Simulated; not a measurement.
# Pt4Si4Gd2, PBE: a self-consistent calculation at fixed positions

Program: an electronic-structure code (development build), plane waves with its own PAW datasets. The cell is strained, with displaced atoms. It was generated, and needn't be a real material.

## Input

Lengths are in Å, energies in eV and positions fractional. Keys for the starting density, mixing and convergence are left out.

```yaml
crystal:
  lattice:
    - [4.126922, -0.121942, 0.021513]
    - [-0.121942, 4.182794, 0.050453]
    - [0.050468, 0.11836, 9.983424]
  atoms:
    - { symbol: Pt, position: [0.97307, 0.988448, 0.997024] }
    - { symbol: Pt, position: [0.493429, 0.492493, 0.007527] }
    - { symbol: Si, position: [0.985307, 0.019746, 0.50101] }
    - { symbol: Si, position: [0.532937, 0.479151, 0.497718] }
    - { symbol: Pt, position: [0.994199, 0.533028, 0.374322] }
    - { symbol: Pt, position: [0.486549, 0.019982, 0.630299] }
    - { symbol: Si, position: [0.980386, 0.477602, 0.121876] }
    - { symbol: Si, position: [0.510718, 0.014498, 0.877321] }
    - { symbol: Gd, position: [0.006308, 0.519261, 0.748691] }
    - { symbol: Gd, position: [0.513934, 0.970361, 0.254463] }
kpoints:
  mp_grid: { grid: [5, 4, 2], shift: [0.5, 0.0, 0.0] }
magnetization:
  spin_polarized: false
scf:
  occupations: { method: fermi_dirac }
  lower_state_search: "off"
hamiltonian:
  pseudopotentials: { kind: paw }
  xc: pbe
basis:
  ecutwfc: 420
```

## Result

- Free energy: -71295.5158 eV per cell, -7129.5516 eV per atom (its zero depends on the PAW datasets)
- Energy extrapolated to zero smearing: -71294.6391 eV per cell
- Valence electrons: 124
- k-points at the start of the run: 22
- Spin: not polarised

Electrons near each atom are the smooth valence density's integral over a sphere (radii in Å: Pt 1.40, Si 1.40, Gd 1.40). The spheres may overlap, only waves up to 11 Å⁻¹ are summed, and the values aren't ionic charges.

| Atom | Electrons |
|---|---|
| Pt 1 | 17.33 |
| Pt 2 | 17.32 |
| Si 3 | 3.76 |
| Si 4 | 3.89 |
| Pt 5 | 17.39 |
| Pt 6 | 17.36 |
| Si 7 | 3.96 |
| Si 8 | 3.96 |
| Gd 9 | 15.85 |
| Gd 10 | 15.88 |

Long-wave Fourier components of the smooth valence density, as its integral over the cell times exp(-iG·r), in electrons:

| h k l | d, Å | Re | Im |
|---|---|---|---|
| 0 0 1 | 9.981 | 7.84 | -0.15 |
| 0 0 2 | 4.990 | 4.85 | -0.20 |
| 0 1 0 | 4.176 | 0.06 | 4.50 |
| 1 0 0 | 4.121 | -0.08 | 2.74 |
| 0 1 1 | 3.887 | 3.75 | -3.18 |
| 1 0 1 | 3.825 | 2.53 | 6.42 |
| 0 1 -1 | 3.820 | -3.93 | 2.44 |
| 1 0 -1 | 3.794 | -3.01 | -2.87 |
| 0 0 3 | 3.327 | 37.8 | -1.88 |
| 0 1 2 | 3.242 | -4.66 | -21.4 |
| 1 0 2 | 3.196 | -0.98 | 22.4 |
| 0 1 -2 | 3.165 | 3.52 | 14.4 |
| 1 0 -2 | 3.160 | 2.04 | -19.5 |
| 1 -1 0 | 3.024 | -20.2 | -2.09 |

This state isn't known to be the ground state.
